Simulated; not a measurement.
# Gd2S4Na2, PBE: a self-consistent calculation at fixed positions

Program: an electronic-structure code (development build), plane waves with its own PAW datasets. The cell is a slab in vacuum. It was generated, and needn't be a real material.

## Input

Lengths are in Å, energies in eV and positions fractional. Keys for the starting density, mixing and convergence are left out.

```yaml
crystal:
  lattice:
    - [6.600928, 0.0, 0.0]
    - [-1.109486, -3.82702, 0.0]
    - [0.0, 0.0, 23.37572685]
  atoms:
    - { symbol: Gd, position: [0.924758, 0.234595, 0.43930562], spin: 7.0 }
    - { symbol: Gd, position: [0.82147, 0.764418, 0.5839841], spin: -7.0 }
    - { symbol: S, position: [0.706887, 0.608698, 0.47924986], spin: 0.0 }
    - { symbol: S, position: [0.600326, 0.09741, 0.63637494], spin: 0.0 }
    - { symbol: S, position: [0.194078, 0.952396, 0.4033108], spin: 0.0 }
    - { symbol: S, position: [0.083635, 0.371869, 0.546857], spin: 0.0 }
    - { symbol: Na, position: [0.494951, 0.561936, 0.36362506], spin: 0.0 }
    - { symbol: Na, position: [0.429394, 0.010559, 0.52006704], spin: 0.0 }
kpoints:
  mp_grid: { grid: [3, 5, 1], shift: [0.5, 0.0, 0.0] }
magnetization:
  spin_polarized: true
scf:
  occupations: { method: methfessel_paxton, width: 0.1143 }
hamiltonian:
  pseudopotentials: { kind: paw }
  xc: pbe
efield:
  axis: 3
  dipole_correction: true
  amplitude: 0.101
basis:
  ecutwfc: 420
```

## Result

- Free energy: -25255.8900 eV per cell, -3156.9862 eV per atom (its zero depends on the PAW datasets)
- Energy extrapolated to zero smearing: -25255.8898 eV per cell
- Valence electrons: 78
- k-points at the start of the run: 8
- Spin: collinear
- Total spin moment of the cell: about 0.0 μB

Electrons near each atom are the smooth valence density's integral over a sphere (radii in Å: Gd 1.40, S 1.32, Na 1.40). The spheres may overlap, only waves up to 11 Å⁻¹ are summed, and the values aren't ionic charges. The spin moments are the program's own, from other spheres that don't overlap.

| Atom | Electrons | Spin moment, μB |
|---|---|---|
| Gd 1 | 15.86 | 6.80 |
| Gd 2 | 15.78 | -6.82 |
| S 3 | 5.54 | -0.01 |
| S 4 | 5.24 | 0.09 |
| S 5 | 5.34 | -0.01 |
| S 6 | 5.36 | 0.00 |
| Na 7 | 8.19 | -0.01 |
| Na 8 | 8.28 | 0.00 |

Long-wave Fourier components of the smooth valence density, as its integral over the cell times exp(-iG·r), in electrons:

| h k l | d, Å | Re | Im |
|---|---|---|---|
| 0 0 1 | 23.376 | -66.9 | -1.16 |
| 0 0 2 | 11.688 | 39.5 | 1.38 |
| 0 0 3 | 7.792 | -9.84 | -0.31 |
| 1 0 0 | 6.340 | 5.61 | 17.5 |
| 1 0 1 | 6.119 | -15.2 | -14.4 |
| 1 0 -1 | 6.119 | 0.47 | -15.6 |
| 0 0 4 | 5.844 | -9.99 | -1.42 |
| 1 0 2 | 5.573 | 21.3 | 9.16 |
| 1 0 -2 | 5.573 | -0.85 | 8.22 |
| 1 0 3 | 4.918 | -17.3 | -4.92 |
| 1 0 -3 | 4.918 | -1.23 | 2.51 |
| 0 0 5 | 4.675 | 16.0 | 2.42 |
| 1 0 4 | 4.297 | 2.07 | 3.16 |
| 1 0 -4 | 4.297 | 1.02 | -13.2 |

This state isn't known to be the ground state.
